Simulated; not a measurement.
# Ni3Se2Pb2, ωPBEh: a self-consistent calculation at fixed positions

Program: an electronic-structure code (development build), plane waves with its own PAW datasets. The cell is strained, with displaced atoms. It was generated, and needn't be a real material.

## Input

Lengths are in Å, energies in eV and positions fractional. Keys for the starting density, mixing and convergence are left out.

```yaml
crystal:
  lattice:
    - [2.665171, 4.677032, 0.095461]
    - [-2.766869, 4.735747, 0.047164]
    - [0.074847, -3.067779, 4.545875]
  atoms:
    - { symbol: Ni, position: [0.988442, 0.019953, 0.487302] }
    - { symbol: Ni, position: [0.573886, 0.952756, 0.540431] }
    - { symbol: Ni, position: [0.96868, 0.477026, 0.455189] }
    - { symbol: Se, position: [0.319556, 0.270799, 0.869065] }
    - { symbol: Se, position: [0.752002, 0.724042, 0.219619] }
    - { symbol: Pb, position: [0.490084, 0.538848, 0.554277] }
    - { symbol: Pb, position: [0.965951, 0.00636, 0.997104] }
kpoints:
  mp_grid: { grid: [3, 3, 2], shift: [0, 0, 0] }
magnetization:
  spin_polarized: false
scf:
  occupations: { method: fermi_dirac }
hamiltonian:
  pseudopotentials: { kind: paw }
  xc: wpbeh
basis:
  ecutwfc: 420
```

## Result

The hybrid ran on the mesh above. Its free energy and density were then corrected to a 4×4×4 mesh, by adding the change that a PBE run showed between the two meshes.

- Free energy: -52249.4622 eV per cell, -7464.2089 eV per atom (its zero depends on the PAW datasets)
- Valence electrons: 114
- k-points at the start of the run: 10
- Spin: not polarised

Electrons near each atom are the smooth valence density's integral over a sphere (radii in Å: Ni 1.38, Se 1.40, Pb 1.40). The spheres may overlap, only waves up to 11 Å⁻¹ are summed, and the values aren't ionic charges.

| Atom | Electrons |
|---|---|
| Ni 1 | 18.20 |
| Ni 2 | 18.71 |
| Ni 3 | 18.63 |
| Se 4 | 15.27 |
| Se 5 | 16.50 |
| Pb 6 | 12.08 |
| Pb 7 | 12.14 |

Long-wave Fourier components of the smooth valence density, as its integral over the cell times exp(-iG·r), in electrons:

| h k l | d, Å | Re | Im |
|---|---|---|---|
| 0 0 1 | 4.591 | -34.2 | -1.38 |
| 0 1 0 | 4.489 | 11.6 | 2.37 |
| 1 0 0 | 4.455 | 11.5 | 14.0 |
| 1 1 -1 | 4.410 | 12.9 | 4.13 |
| 1 1 0 | 3.941 | -18.7 | 1.45 |
| 0 1 -1 | 3.910 | -16.8 | -13.5 |
| 1 0 -1 | 3.805 | -21.8 | 2.30 |
| 1 0 1 | 2.811 | 12.7 | -25.2 |
| 0 1 1 | 2.787 | 14.5 | -2.90 |
| 1 2 -1 | 2.742 | 20.4 | 7.63 |
| 1 1 -2 | 2.739 | 16.3 | 5.80 |
| 1 -1 0 | 2.715 | 22.9 | 9.72 |
| 2 1 -1 | 2.690 | 20.0 | 9.62 |
| 1 1 1 | 2.409 | -2.79 | 12.1 |

This state isn't known to be the ground state.
